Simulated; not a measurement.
# LiPb, a composed functional: a self-consistent calculation at fixed positions

Program: an electronic-structure code (development build), plane waves with its own PAW datasets. The cell is a crystal's, with a point defect. It was generated, and needn't be a real material.

## Input

Lengths are in Å, energies in eV and positions fractional. Keys for the starting density, mixing and convergence are left out.

```yaml
crystal:
  lattice:
    - [3.533757, 0.000831, 0.002931]
    - [0.000831, 3.530845, -0.001191]
    - [0.002931, -0.001191, 3.527894]
  atoms:
    - { symbol: Li, position: [0.960214, 0.008934, 0.041374] }
    - { symbol: Pb, position: [0.528329, 0.444999, 0.505303] }
kpoints:
  mp_grid: { grid: [5, 5, 5], shift: [0.5, 0.5, 0.0] }
magnetization:
  spin_polarized: false
scf:
  occupations: { method: fermi_dirac }
  lower_state_search: "off"
hamiltonian:
  pseudopotentials: { kind: paw }
  xc:
    exchange: { pbe: { weight: 1.0, kappa: 0.741, mu: 0.2076 } }
    correlation: pbesol
basis:
  ecutwfc: 420
```

## Result

- Free energy: -12105.5418 eV per cell, -6052.7709 eV per atom (its zero depends on the PAW datasets)
- Energy extrapolated to zero smearing: -12105.5314 eV per cell
- Valence electrons: 17
- k-points at the start of the run: 63
- Spin: not polarised

Electrons near each atom are the smooth valence density's integral over a sphere (radii in Å: Li 1.40, Pb 1.40). The spheres may overlap, only waves up to 11 Å⁻¹ are summed, and the values aren't ionic charges.

| Atom | Electrons |
|---|---|
| Li 1 | 2.67 |
| Pb 2 | 12.06 |

Long-wave Fourier components of the smooth valence density, as its integral over the cell times exp(-iG·r), in electrons:

| h k l | d, Å | Re | Im |
|---|---|---|---|
| 1 0 0 | 3.534 | -6.64 | 2.05 |
| 0 1 0 | 3.531 | -6.19 | -3.07 |
| 0 0 1 | 3.528 | -6.81 | -0.23 |
| 1 0 1 | 2.499 | 7.50 | -1.27 |
| 1 1 0 | 2.498 | 7.52 | 1.32 |
| 1 -1 0 | 2.497 | 6.74 | -2.47 |
| 0 1 -1 | 2.497 | 7.17 | 2.54 |
| 0 1 1 | 2.495 | 7.24 | 1.31 |
| 1 0 -1 | 2.495 | 7.33 | -0.05 |
| 1 -1 1 | 2.040 | -2.22 | 2.38 |
| 1 1 1 | 2.039 | -2.84 | -0.69 |
| 1 1 -1 | 2.038 | -2.94 | -0.21 |
| 1 -1 -1 | 2.037 | -2.59 | 2.86 |
| 2 0 0 | 1.767 | 4.35 | -0.51 |

This state isn't known to be the ground state.
